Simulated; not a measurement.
# CdSb2Te4, PBE: a self-consistent calculation at fixed positions

Program: an electronic-structure code (development build), plane waves with its own PAW datasets. The cell is a known structure type with other elements put in, then strained and with its atoms displaced. It was generated, and needn't be a real material.

## Input

Lengths are in Å, energies in eV and positions fractional. Keys for the starting density, mixing and convergence are left out.

```yaml
crystal:
  lattice:
    - [0.014267, 6.383126, 0.042408]
    - [6.440915, 0.014267, 0.075354]
    - [3.154562, 3.157597, -6.121726]
  atoms:
    - { symbol: Cd, position: [0.009355, 0.006898, 0.008608], spin: 0.1429 }
    - { symbol: Sb, position: [0.718505, 0.29209, 0.537929], spin: 0.1429 }
    - { symbol: Sb, position: [0.482881, 0.55272, 0.949998], spin: 0.1429 }
    - { symbol: Te, position: [0.38789, 0.375996, 0.753965], spin: 0.1429 }
    - { symbol: Te, position: [0.575793, 0.093275, 0.291772], spin: 0.1429 }
    - { symbol: Te, position: [0.917051, 0.87199, 0.724697], spin: 0.1429 }
    - { symbol: Te, position: [0.12656, 0.549574, 0.294528], spin: 0.1429 }
kpoints:
  mp_grid: { grid: [3, 3, 3], shift: [0.0, 0.0, 0.0] }
magnetization:
  spin_polarized: true
scf:
  occupations: { method: fermi_dirac, width: 0.0493 }
hamiltonian:
  pseudopotentials: { kind: paw }
  xc: pbe
basis:
  ecutwfc: 420
total_charge: 1.0
```

## Result

- Free energy: -49146.2588 eV per cell, -7020.8941 eV per atom (its zero depends on the PAW datasets)
- Energy extrapolated to zero smearing: -49146.2408 eV per cell
- Valence electrons: 113
- k-points at the start of the run: 14
- Spin: collinear, with every site's spin moment under 0.01 μB

Electrons near each atom are the smooth valence density's integral over a sphere (radii in Å: Cd 1.40, Sb 1.40, Te 1.40). The spheres may overlap, only waves up to 11 Å⁻¹ are summed, and the values aren't ionic charges.

| Atom | Electrons |
|---|---|
| Cd 1 | 18.61 |
| Sb 2 | 13.35 |
| Sb 3 | 13.17 |
| Te 4 | 14.51 |
| Te 5 | 13.91 |
| Te 6 | 13.99 |
| Te 7 | 14.18 |

Long-wave Fourier components of the smooth valence density, as its integral over the cell times exp(-iG·r), in electrons:

| h k l | d, Å | Re | Im |
|---|---|---|---|
| 0 0 1 | 6.179 | 8.33 | 6.72 |
| 0 1 0 | 5.766 | 0.69 | -11.8 |
| 1 0 0 | 5.702 | 1.63 | 4.46 |
| 0 1 1 | 5.657 | 6.47 | 9.61 |
| 1 0 1 | 5.641 | 2.71 | -15.9 |
| 1 1 1 | 4.543 | 16.2 | 9.62 |
| 1 -1 0 | 4.524 | 17.4 | -0.46 |
| 1 1 0 | 3.706 | 28.7 | 36.7 |
| 1 -1 1 | 3.663 | 44.0 | 48.5 |
| 1 -1 -1 | 3.638 | 29.4 | -33.1 |
| 1 1 2 | 3.615 | 30.7 | -47.5 |
| 0 1 -1 | 3.508 | 8.84 | 14.3 |
| 1 0 -1 | 3.482 | 8.91 | -9.85 |
| 1 0 2 | 3.440 | 14.6 | 0.40 |

This state isn't known to be the ground state.
